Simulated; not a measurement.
# SrO6SbTe, r2SCAN: a self-consistent calculation at fixed positions

Program: an electronic-structure code (development build), plane waves with its own PAW datasets. The cell is a known structure type with other elements put in, then strained and with its atoms displaced. It was generated, and needn't be a real material.

## Input

Lengths are in Å, energies in eV and positions fractional. Keys for the starting density, mixing and convergence are left out.

```yaml
crystal:
  lattice:
    - [2.616401, 4.447624, -0.030477]
    - [-2.766618, 4.534352, 0.166594]
    - [-0.210231, 0.083835, 5.576895]
  atoms:
    - { symbol: Sr, position: [0.010013, 0.026133, 0.984818] }
    - { symbol: O, position: [0.400197, 0.62873, 0.355103] }
    - { symbol: O, position: [0.007432, 0.369761, 0.326389] }
    - { symbol: O, position: [0.66633, 0.992786, 0.316866] }
    - { symbol: O, position: [0.981184, 0.639074, 0.660542] }
    - { symbol: O, position: [0.627606, 0.364765, 0.720276] }
    - { symbol: O, position: [0.389572, 0.993299, 0.690209] }
    - { symbol: Sb, position: [0.683011, 0.657507, 0.513635] }
    - { symbol: Te, position: [0.361732, 0.327295, 0.53049] }
kpoints:
  mp_grid: { grid: [4, 4, 3], shift: [0.0, 0.0, 0.0] }
magnetization:
  spin_polarized: false
scf:
  occupations: { method: tetrahedron }
  lower_state_search: "off"
hamiltonian:
  pseudopotentials: { kind: paw }
  xc: r2scan
basis:
  ecutwfc: 500
```

## Result

- Free energy: -20457.0014 eV per cell, -2273.0002 eV per atom (its zero depends on the PAW datasets)
- Valence electrons: 77
- k-points at the start of the run: 26
- Spin: not polarised

Electrons near each atom are the smooth valence density's integral over a sphere (radii in Å: Sr 1.40, O 0.95, Sb 1.40, Te 1.40). The spheres may overlap, only waves up to 11 Å⁻¹ are summed, and the values aren't ionic charges.

| Atom | Electrons |
|---|---|
| Sr 1 | 7.98 |
| O 2 | 5.99 |
| O 3 | 5.76 |
| O 4 | 5.73 |
| O 5 | 6.00 |
| O 6 | 5.95 |
| O 7 | 5.87 |
| Sb 8 | 14.94 |
| Te 9 | 15.19 |

Long-wave Fourier components of the smooth valence density, as its integral over the cell times exp(-iG·r), in electrons:

| h k l | d, Å | Re | Im |
|---|---|---|---|
| 0 0 1 | 5.564 | -31.9 | 5.03 |
| 0 1 0 | 4.673 | -8.74 | -1.81 |
| 1 0 0 | 4.546 | -9.77 | 3.06 |
| 1 1 0 | 4.488 | -8.03 | 0.26 |
| 0 1 1 | 3.725 | 19.4 | -3.12 |
| 1 0 -1 | 3.606 | 15.6 | 1.71 |
| 1 1 1 | 3.543 | 15.5 | -3.16 |
| 0 1 -1 | 3.447 | 16.1 | -1.09 |
| 1 1 -1 | 3.446 | 17.1 | -2.07 |
| 1 0 1 | 3.441 | 17.3 | -3.85 |
| 0 0 2 | 2.782 | 4.81 | -1.30 |
| 1 -1 0 | 2.685 | 9.95 | -1.89 |
| 1 2 0 | 2.649 | 9.19 | -1.61 |
| 2 1 0 | 2.580 | 4.58 | -3.54 |

This state isn't known to be the ground state.
